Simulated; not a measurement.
# SrCu2O6, r2SCAN: a self-consistent calculation at fixed positions

Program: an electronic-structure code (development build), plane waves with its own PAW datasets. The cell is a known structure type with other elements put in, at an estimated volume. It was generated, and needn't be a real material.

## Input

Lengths are in Å, energies in eV and positions fractional. Keys for the starting density, mixing and convergence are left out.

```yaml
crystal:
  lattice:
    - [2.513698, 4.353852, 0.0]
    - [-2.513698, 4.353852, 0.0]
    - [0.0, 0.0, 4.845377]
  atoms:
    - { symbol: Sr, position: [0.0, 0.0, 0.0] }
    - { symbol: Cu, position: [0.33333, 0.33334, 0.5] }
    - { symbol: Cu, position: [0.66667, 0.66666, 0.5] }
    - { symbol: O, position: [0.6278, 0.3722, 0.2764] }
    - { symbol: O, position: [0.0, 0.6278, 0.2764] }
    - { symbol: O, position: [0.3722, 0.0, 0.2764] }
    - { symbol: O, position: [0.0, 0.3722, 0.7236] }
    - { symbol: O, position: [0.3722, 0.6278, 0.7236] }
    - { symbol: O, position: [0.6278, 0.0, 0.7236] }
kpoints:
  mp_grid: { grid: [4, 4, 4], shift: [0.0, 0.0, 0.5] }
magnetization:
  spin_polarized: false
scf:
  occupations: { method: fermi_dirac, width: 0.0176 }
  lower_state_search: "off"
hamiltonian:
  pseudopotentials: { kind: paw }
  xc: r2scan
basis:
  ecutwfc: 500
```

## Result

- Free energy: -20219.0203 eV per cell, -2246.5578 eV per atom (its zero depends on the PAW datasets)
- Energy extrapolated to zero smearing: -20219.0203 eV per cell
- Valence electrons: 84
- k-points at the start of the run: 10
- Spin: not polarised

Electrons near each atom are the smooth valence density's integral over a sphere (radii in Å: Sr 1.40, Cu 1.40, O 0.95). The spheres may overlap, only waves up to 11 Å⁻¹ are summed, and the values aren't ionic charges.

| Atom | Electrons |
|---|---|
| Sr 1 | 8.33 |
| Cu 2 | 19.64 |
| Cu 3 | 19.64 |
| O 4 | 5.54 |
| O 5 | 5.54 |
| O 6 | 5.54 |
| O 7 | 5.54 |
| O 8 | 5.54 |
| O 9 | 5.54 |

Long-wave Fourier components of the smooth valence density, as its integral over the cell times exp(-iG·r), in electrons:

| h k l | d, Å | Re | Im |
|---|---|---|---|
| 0 0 1 | 4.845 | -31.6 | 0.00 |
| 0 1 0 | 4.354 | -13.7 | 0.00 |
| 1 0 0 | 4.354 | -13.7 | 0.00 |
| 1 1 0 | 4.354 | -13.7 | 0.00 |
| 0 1 1 | 3.239 | 20.3 | 0.00 |
| 0 1 -1 | 3.239 | 20.3 | 0.00 |
| 1 0 1 | 3.239 | 20.3 | 0.00 |
| 1 0 -1 | 3.239 | 20.3 | 0.00 |
| 1 1 1 | 3.239 | 20.3 | 0.00 |
| 1 1 -1 | 3.239 | 20.3 | 0.00 |
| 1 -1 0 | 2.514 | 18.8 | 0.00 |
| 1 2 0 | 2.514 | 18.8 | 0.00 |
| 2 1 0 | 2.514 | 18.8 | 0.00 |
| 0 0 2 | 2.423 | 7.93 | 0.00 |

This state isn't known to be the ground state.
